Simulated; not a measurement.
# Ga3Cl, CAM-B3LYP: a self-consistent calculation at fixed positions

Program: an electronic-structure code (development build), plane waves with its own PAW datasets. The cell is a known structure type with other elements put in, at an estimated volume. It was generated, and needn't be a real material.

## Input

Lengths are in Å, energies in eV and positions fractional. Keys for the starting density, mixing and convergence are left out.

```yaml
crystal:
  lattice:
    - [4.323835, 0.0, 0.0]
    - [0.0, 4.323835, 0.0]
    - [0.0, 0.0, 4.323835]
  atoms:
    - { symbol: Ga, position: [0.0, 0.5, 0.5] }
    - { symbol: Ga, position: [0.5, 0.0, 0.5] }
    - { symbol: Ga, position: [0.5, 0.5, 0.0] }
    - { symbol: Cl, position: [0.0, 0.0, 0.0] }
kpoints:
  mp_grid: { grid: [3, 3, 3], shift: [0, 0, 0] }
magnetization:
  spin_polarized: false
scf:
  occupations: { method: fermi_dirac }
hamiltonian:
  pseudopotentials: { kind: paw }
  xc: cam_b3lyp
basis:
  ecutwfc: 420
```

## Result

The hybrid ran on the mesh above. Its free energy and density were then corrected to a 4×4×4 mesh, by adding the change that a BLYP run showed between the two meshes.

- Free energy: -12464.9768 eV per cell, -3116.2442 eV per atom (its zero depends on the PAW datasets)
- Valence electrons: 46
- k-points at the start of the run: 4
- Spin: not polarised

Electrons near each atom are the smooth valence density's integral over a sphere (radii in Å: Ga 1.40, Cl 1.28). The spheres may overlap, only waves up to 11 Å⁻¹ are summed, and the values aren't ionic charges.

| Atom | Electrons |
|---|---|
| Ga 1 | 11.73 |
| Ga 2 | 11.73 |
| Ga 3 | 11.73 |
| Cl 4 | 6.25 |

Long-wave Fourier components of the smooth valence density, as its integral over the cell times exp(-iG·r), in electrons:

| h k l | d, Å | Re | Im |
|---|---|---|---|
| 0 0 1 | 4.324 | -5.66 | 0.00 |
| 0 1 0 | 4.324 | -5.66 | 0.00 |
| 1 0 0 | 4.324 | -5.66 | 0.00 |
| 0 1 1 | 3.057 | -5.41 | 0.00 |
| 0 1 -1 | 3.057 | -5.41 | 0.00 |
| 1 0 1 | 3.057 | -5.41 | 0.00 |
| 1 0 -1 | 3.057 | -5.41 | 0.00 |
| 1 1 0 | 3.057 | -5.41 | 0.00 |
| 1 -1 0 | 3.057 | -5.41 | 0.00 |
| 1 1 1 | 2.496 | 27.0 | 0.00 |
| 1 1 -1 | 2.496 | 27.0 | 0.00 |
| 1 -1 1 | 2.496 | 27.0 | 0.00 |
| 1 -1 -1 | 2.496 | 27.0 | 0.00 |
| 0 0 2 | 2.162 | 23.9 | 0.00 |

This state isn't known to be the ground state.
